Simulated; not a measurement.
# SrCl2, PBE: a self-consistent calculation at fixed positions

Program: an electronic-structure code (development build), plane waves with its own PAW datasets. The cell matches entry 9009042 of the Crystallography Open Database, at 1.004 times its volume per atom.

## Input

Lengths are in Å, energies in eV and positions fractional. Keys for the starting density, mixing and convergence are left out.

```yaml
crystal:
  lattice:
    - [0.0, 3.493091, 3.493091]
    - [3.493091, 0.0, 3.493091]
    - [3.493091, 3.493091, 0.0]
  atoms:
    - { symbol: Sr, position: [0.0, 0.0, 0.0] }
    - { symbol: Cl, position: [0.25, 0.25, 0.25] }
    - { symbol: Cl, position: [0.75, 0.75, 0.75] }
kpoints:
  mp_grid: { grid: [5, 5, 5], shift: [0.0, 0.0, 0.0] }
magnetization:
  spin_polarized: false
scf:
  occupations: { method: fermi_dirac }
  lower_state_search: "off"
hamiltonian:
  pseudopotentials: { kind: paw }
  xc: pbe
basis:
  ecutwfc: 420
```

## Result

- Free energy: -5710.7268 eV per cell, -1903.5756 eV per atom (its zero depends on the PAW datasets)
- Energy extrapolated to zero smearing: -5710.7268 eV per cell
- Valence electrons: 24
- k-points at the start of the run: 10
- Spin: not polarised

Electrons near each atom are the smooth valence density's integral over a sphere (radii in Å: Sr 1.40, Cl 1.28). The spheres may overlap, only waves up to 11 Å⁻¹ are summed, and the values aren't ionic charges.

| Atom | Electrons |
|---|---|
| Sr 1 | 7.96 |
| Cl 2 | 6.26 |
| Cl 3 | 6.26 |

Long-wave Fourier components of the smooth valence density, as its integral over the cell times exp(-iG·r), in electrons:

| h k l | d, Å | Re | Im |
|---|---|---|---|
| 0 0 1 | 4.034 | 6.12 | 0.00 |
| 0 1 0 | 4.034 | 6.12 | 0.00 |
| 1 0 0 | 4.034 | 6.12 | 0.00 |
| 1 1 1 | 4.034 | 6.12 | 0.00 |
| 0 1 1 | 3.493 | -3.19 | 0.00 |
| 1 0 1 | 3.493 | -3.19 | 0.00 |
| 1 1 0 | 3.493 | -3.19 | 0.00 |
| 0 1 -1 | 2.470 | 8.58 | 0.00 |
| 1 0 -1 | 2.470 | 8.58 | 0.00 |
| 1 1 2 | 2.470 | 8.58 | 0.00 |
| 1 2 1 | 2.470 | 8.58 | 0.00 |
| 1 -1 0 | 2.470 | 8.58 | 0.00 |
| 2 1 1 | 2.470 | 8.58 | 0.00 |
| 0 1 2 | 2.106 | 2.62 | 0.00 |

This state isn't known to be the ground state.
